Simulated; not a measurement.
# Tm2N2, r2SCAN: a self-consistent calculation at fixed positions

Program: an electronic-structure code (development build), plane waves with its own PAW datasets. The cell is strained, with displaced atoms. It was generated, and needn't be a real material.

## Input

Lengths are in Å, energies in eV and positions fractional. Keys for the starting density, mixing and convergence are left out.

```yaml
crystal:
  lattice:
    - [-2.394845, 4.819152, 2.431669]
    - [2.388999, 0.008057, 2.40971]
    - [2.396253, 2.409879, 0.000803]
  atoms:
    - { symbol: Tm, position: [0.026844, 0.014627, 0.96851] }
    - { symbol: Tm, position: [0.496571, 0.477201, 0.025879] }
    - { symbol: "N", position: [0.255213, 0.741756, 0.52404] }
    - { symbol: "N", position: [0.758676, 0.264505, 0.4867] }
kpoints:
  mp_grid: { grid: [3, 6, 6], shift: [0.0, 0.5, 0.5] }
magnetization:
  spin_polarized: false
scf:
  occupations: { method: fermi_dirac }
  lower_state_search: standard
hamiltonian:
  pseudopotentials: { kind: paw }
  xc: r2scan
basis:
  ecutwfc: 500
```

## Result

- Free energy: -26619.5126 eV per cell, -6654.8782 eV per atom (its zero depends on the PAW datasets)
- Energy extrapolated to zero smearing: -26619.2463 eV per cell
- Valence electrons: 56
- k-points at the start of the run: 54
- Spin: not polarised

Electrons near each atom are the smooth valence density's integral over a sphere (radii in Å: Tm 1.40, N 1.02). The spheres may overlap, only waves up to 11 Å⁻¹ are summed, and the values aren't ionic charges.

| Atom | Electrons |
|---|---|
| Tm 1 | 21.03 |
| Tm 2 | 21.00 |
| N 3 | 4.93 |
| N 4 | 4.77 |

Long-wave Fourier components of the smooth valence density, as its integral over the cell times exp(-iG·r), in electrons:

| h k l | d, Å | Re | Im |
|---|---|---|---|
| 1 0 0 | 5.569 | -0.18 | -3.80 |
| 1 0 1 | 2.902 | 0.89 | 2.60 |
| 0 1 0 | 2.901 | -0.41 | -3.58 |
| 0 1 1 | 2.890 | -0.41 | 1.91 |
| 2 0 0 | 2.784 | 22.7 | -3.76 |
| 1 1 1 | 2.780 | 23.5 | -0.27 |
| 0 0 1 | 2.779 | 23.0 | 0.75 |
| 1 -1 0 | 2.768 | 23.3 | -2.81 |
| 1 1 0 | 2.415 | 32.2 | -1.63 |
| 2 0 1 | 2.408 | 32.5 | -4.19 |
| 1 -1 -1 | 2.394 | 32.1 | -3.04 |
| 2 1 1 | 2.216 | -0.21 | -3.20 |
| 1 0 -1 | 2.210 | -1.25 | -6.83 |
| 2 -1 0 | 2.199 | -0.08 | -1.79 |

This state isn't known to be the ground state.
